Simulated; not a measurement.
# TmHg3, a composed functional: a self-consistent calculation at fixed positions

Program: an electronic-structure code (development build), plane waves with its own PAW datasets. The cell is a known structure type with other elements put in, at an estimated volume. It was generated, and needn't be a real material.

## Input

Lengths are in Å, energies in eV and positions fractional. Keys for the starting density, mixing and convergence are left out.

```yaml
crystal:
  lattice:
    - [4.473085, 0.0, 0.0]
    - [0.0, 4.473085, 0.0]
    - [0.0, 0.0, 4.473085]
  atoms:
    - { symbol: Tm, position: [0.0, 0.0, 0.0] }
    - { symbol: Hg, position: [0.0, 0.5, 0.5] }
    - { symbol: Hg, position: [0.5, 0.0, 0.5] }
    - { symbol: Hg, position: [0.5, 0.5, 0.0] }
kpoints:
  mp_grid: { grid: [2, 2, 2], shift: [0, 0, 0] }
magnetization:
  spin_polarized: false
scf:
  occupations: { method: fermi_dirac }
hamiltonian:
  pseudopotentials: { kind: paw }
  xc: { preset: r2scan0, exx: 0.23 }
basis:
  ecutwfc: 500
```

## Result

The hybrid ran on the mesh above. Its free energy and density were then corrected to a 4×4×4 mesh, by adding the change that an r2SCAN run showed between the two meshes.

- Free energy: -54393.0089 eV per cell, -13598.2522 eV per atom (its zero depends on the PAW datasets)
- Valence electrons: 83
- Spin: not polarised

Electrons near each atom are the smooth valence density's integral over a sphere (radii in Å: Tm 1.40, Hg 1.40). The spheres may overlap, only waves up to 11 Å⁻¹ are summed, and the values aren't ionic charges.

| Atom | Electrons |
|---|---|
| Tm 1 | 20.75 |
| Hg 2 | 18.74 |
| Hg 3 | 18.73 |
| Hg 4 | 18.73 |

Long-wave Fourier components of the smooth valence density, as the integral over the cell of the density times exp(-iG·r), in electrons:

| h k l | d, Å | Re | Im |
|---|---|---|---|
| 0 0 1 | 4.473 | 2.79 | 0.00 |
| 0 1 0 | 4.473 | 2.74 | 0.00 |
| 1 0 0 | 4.473 | 2.82 | 0.00 |
| 0 1 1 | 3.163 | 3.05 | 0.00 |
| 0 1 -1 | 3.163 | 3.02 | 0.00 |
| 1 0 1 | 3.163 | 3.10 | 0.00 |
| 1 0 -1 | 3.163 | 3.05 | 0.00 |
| 1 1 0 | 3.163 | 3.06 | 0.00 |
| 1 -1 0 | 3.163 | 3.02 | 0.00 |
| 1 1 1 | 2.583 | 46.8 | 0.00 |
| 1 1 -1 | 2.583 | 46.8 | 0.00 |
| 1 -1 1 | 2.583 | 46.8 | 0.00 |
| 1 -1 -1 | 2.583 | 46.8 | 0.00 |
| 0 0 2 | 2.236 | 40.2 | 0.00 |

A later search on this cell and these settings reached a state 47 meV per atom lower, so the state above isn't the ground state. Spin polarisation was switched off, and a magnetic state may lie much lower.
